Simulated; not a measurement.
# O8Sr4Pr2, PBE: a self-consistent calculation at fixed positions

Program: an electronic-structure code (development build), plane waves with its own PAW datasets. The cell is disordered. It was generated, and needn't be a real material.

## Input

Lengths are in Å, energies in eV and positions fractional. Keys for the starting density, mixing and convergence are left out.

```yaml
crystal:
  lattice:
    - [6.110681, 0.302553, 0.262036]
    - [1.026121, 7.509761, 0.56705]
    - [-0.499972, -0.762174, 5.504266]
  atoms:
    - { symbol: O, position: [0.452818, 0.484482, 0.480334] }
    - { symbol: O, position: [0.284803, 0.710871, 0.687955] }
    - { symbol: O, position: [0.978225, 0.870742, 0.497405] }
    - { symbol: O, position: [0.621369, 0.832813, 0.735217] }
    - { symbol: Sr, position: [0.845088, 0.540624, 0.577449] }
    - { symbol: Sr, position: [0.036055, 0.686017, 0.10401] }
    - { symbol: Sr, position: [0.534777, 0.172729, 0.674239] }
    - { symbol: Sr, position: [0.568806, 0.508947, 0.058467] }
    - { symbol: Pr, position: [0.499203, 0.944647, 0.15729] }
    - { symbol: Pr, position: [0.041633, 0.190202, 0.903688] }
    - { symbol: O, position: [0.365414, 0.283937, 0.206047] }
    - { symbol: O, position: [0.861488, 0.064333, 0.238968] }
    - { symbol: O, position: [0.055137, 0.25175, 0.386081] }
    - { symbol: O, position: [0.731714, 0.274925, 0.341488] }
kpoints:
  mp_grid: { grid: [3, 3, 3], shift: [0.0, 0.5, 0.5] }
magnetization:
  spin_polarized: false
scf:
  occupations: { method: fermi_dirac }
  lower_state_search: "off"
hamiltonian:
  pseudopotentials: { kind: paw }
  xc: pbe
basis:
  ecutwfc: 420
```

## Result

- Free energy: -32573.1647 eV per cell, -2326.6546 eV per atom (its zero depends on the PAW datasets)
- Energy extrapolated to zero smearing: -32572.5929 eV per cell
- Valence electrons: 114
- k-points at the start of the run: 14
- Spin: not polarised

Electrons near each atom are the smooth valence density's integral over a sphere (radii in Å: O 0.95, Sr 1.40, Pr 1.40). The spheres may overlap, only waves up to 11 Å⁻¹ are summed, and the values aren't ionic charges.

| Atom | Electrons |
|---|---|
| O 1 | 5.42 |
| O 2 | 5.28 |
| O 3 | 5.35 |
| O 4 | 5.47 |
| Sr 5 | 8.19 |
| Sr 6 | 8.09 |
| Sr 7 | 8.13 |
| Sr 8 | 8.22 |
| Pr 9 | 10.44 |
| Pr 10 | 10.43 |
| O 11 | 5.45 |
| O 12 | 5.44 |
| O 13 | 5.40 |
| O 14 | 5.46 |

Long-wave Fourier components of the smooth valence density, as its integral over the cell times exp(-iG·r), in electrons:

| h k l | d, Å | Re | Im |
|---|---|---|---|
| 0 1 0 | 7.451 | 1.07 | -8.57 |
| 1 0 0 | 6.011 | -3.66 | 8.33 |
| 0 0 1 | 5.559 | -2.91 | -8.72 |
| 1 1 0 | 5.165 | 3.68 | 0.05 |
| 0 1 -1 | 4.601 | 14.7 | 3.10 |
| 0 1 1 | 4.324 | -4.13 | -1.19 |
| 1 -1 0 | 4.308 | 1.81 | 1.83 |
| 1 0 -1 | 4.168 | -4.17 | -4.01 |
| 1 0 1 | 4.000 | -0.78 | -6.76 |
| 1 1 -1 | 3.945 | -11.6 | -2.14 |
| 0 2 0 | 3.726 | -9.29 | -4.31 |
| 1 1 1 | 3.641 | 0.36 | -9.31 |
| 1 2 0 | 3.464 | -15.4 | 0.32 |
| 1 -1 1 | 3.418 | -0.56 | 1.71 |

This state isn't known to be the ground state.
